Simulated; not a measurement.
# SeRb2Cl6, a composed functional: a self-consistent calculation at fixed positions

Program: an electronic-structure code (development build), plane waves with its own PAW datasets. The cell is a slab in vacuum. It was generated, and needn't be a real material.

## Input

Lengths are in Å, energies in eV and positions fractional. Keys for the starting density, mixing and convergence are left out.

```yaml
crystal:
  lattice:
    - [6.939605, 0.0, 0.0]
    - [-3.34785, -5.920295, 0.0]
    - [0.0, 0.0, 19.90822417]
  atoms:
    - { symbol: Se, position: [0.173907, 0.835305, 0.49935681] }
    - { symbol: Rb, position: [0.50537, 0.50508, 0.57304077] }
    - { symbol: Rb, position: [0.837432, 0.165211, 0.42695923] }
    - { symbol: Cl, position: [0.013877, 0.009969, 0.56634965] }
    - { symbol: Cl, position: [0.008918, 0.508768, 0.56679298] }
    - { symbol: Cl, position: [0.330951, 0.673208, 0.42965312] }
    - { symbol: Cl, position: [0.328789, 0.15565, 0.42865341] }
    - { symbol: Cl, position: [0.843812, 0.670564, 0.43082807] }
    - { symbol: Cl, position: [0.496392, 0.001679, 0.56774585] }
kpoints:
  mp_grid: { grid: [3, 3, 1], shift: [0.5, 0.0, 0.0] }
magnetization:
  spin_polarized: false
scf:
  occupations: { method: gaussian, width: 0.1068 }
  lower_state_search: "off"
hamiltonian:
  pseudopotentials: { kind: paw }
  xc: { exchange: { b88: 0.84, slater: 0.16 }, correlation: pbesol }
efield:
  axis: 3
  dipole_correction: true
basis:
  ecutwfc: 420
```

## Result

- Free energy: -18462.5184 eV per cell, -2051.3909 eV per atom (its zero depends on the PAW datasets)
- Energy extrapolated to zero smearing: -18462.5184 eV per cell
- Valence electrons: 76
- k-points at the start of the run: 5
- Spin: not polarised

Electrons near each atom are the smooth valence density's integral over a sphere (radii in Å: Se 1.40, Rb 1.40, Cl 1.28). The spheres may overlap, only waves up to 11 Å⁻¹ are summed, and the values aren't ionic charges.

| Atom | Electrons |
|---|---|
| Se 1 | 14.96 |
| Rb 2 | 7.45 |
| Rb 3 | 7.45 |
| Cl 4 | 6.19 |
| Cl 5 | 6.20 |
| Cl 6 | 6.20 |
| Cl 7 | 6.20 |
| Cl 8 | 6.18 |
| Cl 9 | 6.19 |

Long-wave Fourier components of the smooth valence density, as the integral over the cell of the density times exp(-iG·r), in electrons:

| h k l | d, Å | Re | Im |
|---|---|---|---|
| 0 0 1 | 19.908 | -69.2 | -0.46 |
| 0 0 2 | 9.954 | 51.0 | 0.67 |
| 0 0 3 | 6.636 | -27.3 | -0.49 |
| 1 0 0 | 6.041 | 6.67 | -12.8 |
| 1 -1 0 | 5.933 | -7.36 | -11.7 |
| 0 1 0 | 5.920 | 7.40 | 11.7 |
| 1 0 1 | 5.780 | -6.22 | 11.4 |
| 1 0 -1 | 5.780 | -7.14 | 13.8 |
| 1 -1 1 | 5.686 | 7.74 | 12.7 |
| 1 -1 -1 | 5.686 | 6.92 | 10.5 |
| 0 1 1 | 5.675 | -7.65 | -12.9 |
| 0 1 -1 | 5.675 | -7.00 | -10.4 |
| 1 0 2 | 5.164 | 5.88 | -10.1 |
| 1 0 -2 | 5.164 | 7.46 | -14.2 |

This state isn't known to be the ground state.
